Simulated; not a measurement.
# Tl6Er6Pd6, PBE: a self-consistent calculation at fixed positions

Program: an electronic-structure code (development build), plane waves with its own PAW datasets. The cell is strained, with displaced atoms. It was generated, and needn't be a real material.

## Input

Lengths are in Å, energies in eV and positions fractional. Keys for the starting density, mixing and convergence are left out.

```yaml
crystal:
  lattice:
    - [7.927885, 0.275785, 0.082159]
    - [-3.725106, 6.408129, -0.13714]
    - [0.078776, -0.106353, 8.005935]
  atoms:
    - { symbol: Tl, position: [0.23357, 0.988445, 0.001648] }
    - { symbol: Tl, position: [0.246841, 0.99353, 0.497696] }
    - { symbol: Tl, position: [0.745952, 0.749782, 0.023129] }
    - { symbol: Tl, position: [0.743299, 0.758883, 0.482606] }
    - { symbol: Tl, position: [0.996302, 0.250039, 0.986388] }
    - { symbol: Tl, position: [0.998918, 0.250294, 0.490974] }
    - { symbol: Er, position: [0.619374, 0.008951, 0.272074] }
    - { symbol: Er, position: [0.572866, 0.00658, 0.774425] }
    - { symbol: Er, position: [0.422439, 0.433811, 0.264628] }
    - { symbol: Er, position: [0.41785, 0.392711, 0.747264] }
    - { symbol: Er, position: [0.015775, 0.598752, 0.251483] }
    - { symbol: Er, position: [0.019503, 0.59577, 0.71711] }
    - { symbol: Pd, position: [0.36051, 0.626328, 0.004884] }
    - { symbol: Pd, position: [0.325272, 0.66049, 0.50297] }
    - { symbol: Pd, position: [0.674491, 0.362878, 0.00637] }
    - { symbol: Pd, position: [0.69357, 0.350308, 0.501203] }
    - { symbol: Pd, position: [0.017073, 0.012353, 0.231851] }
    - { symbol: Pd, position: [0.015924, 0.029761, 0.755818] }
kpoints:
  mp_grid: { grid: [3, 3, 3], shift: [0.5, 0.0, 0.0] }
magnetization:
  spin_polarized: false
scf:
  occupations: { method: fermi_dirac }
  lower_state_search: "off"
hamiltonian:
  pseudopotentials: { kind: paw }
  xc: pbe
basis:
  ecutwfc: 420
```

## Result

- Free energy: -183027.6410 eV per cell, -10168.2023 eV per atom (its zero depends on the PAW datasets)
- Energy extrapolated to zero smearing: -183025.8948 eV per cell
- Valence electrons: 318
- k-points at the start of the run: 14
- Spin: not polarised

Electrons near each atom are the smooth valence density's integral over a sphere (radii in Å: Tl 1.40, Er 1.40, Pd 1.40). The spheres may overlap, only waves up to 11 Å⁻¹ are summed, and the values aren't ionic charges.

| Atom | Electrons |
|---|---|
| Tl 1 | 11.45 |
| Tl 2 | 11.42 |
| Tl 3 | 11.47 |
| Tl 4 | 11.41 |
| Tl 5 | 11.49 |
| Tl 6 | 11.47 |
| Er 7 | 19.99 |
| Er 8 | 19.94 |
| Er 9 | 20.04 |
| Er 10 | 19.99 |
| Er 11 | 19.98 |
| Er 12 | 20.00 |
| Pd 13 | 17.31 |
| Pd 14 | 17.35 |
| Pd 15 | 17.29 |
| Pd 16 | 17.32 |
| Pd 17 | 17.49 |
| Pd 18 | 17.43 |

Long-wave Fourier components of the smooth valence density, as its integral over the cell times exp(-iG·r), in electrons:

| h k l | d, Å | Re | Im |
|---|---|---|---|
| 0 0 1 | 8.002 | -3.88 | -3.99 |
| 1 0 0 | 6.992 | -3.00 | -1.43 |
| 1 -1 0 | 6.562 | 0.82 | 3.85 |
| 0 1 0 | 6.532 | -11.6 | -2.78 |
| 1 0 1 | 5.275 | 3.85 | -0.36 |
| 1 0 -1 | 5.256 | -12.1 | 4.39 |
| 1 -1 1 | 5.157 | 18.0 | -4.14 |
| 0 1 -1 | 5.134 | -5.14 | -5.15 |
| 1 -1 -1 | 4.995 | 7.29 | 6.38 |
| 0 1 1 | 4.990 | 12.1 | 0.02 |
| 0 0 2 | 4.001 | -17.5 | 2.92 |
| 2 -1 0 | 3.956 | 12.3 | -34.3 |
| 1 1 0 | 3.936 | 31.2 | 25.0 |
| 1 -2 0 | 3.704 | 20.0 | 29.2 |

This state isn't known to be the ground state.
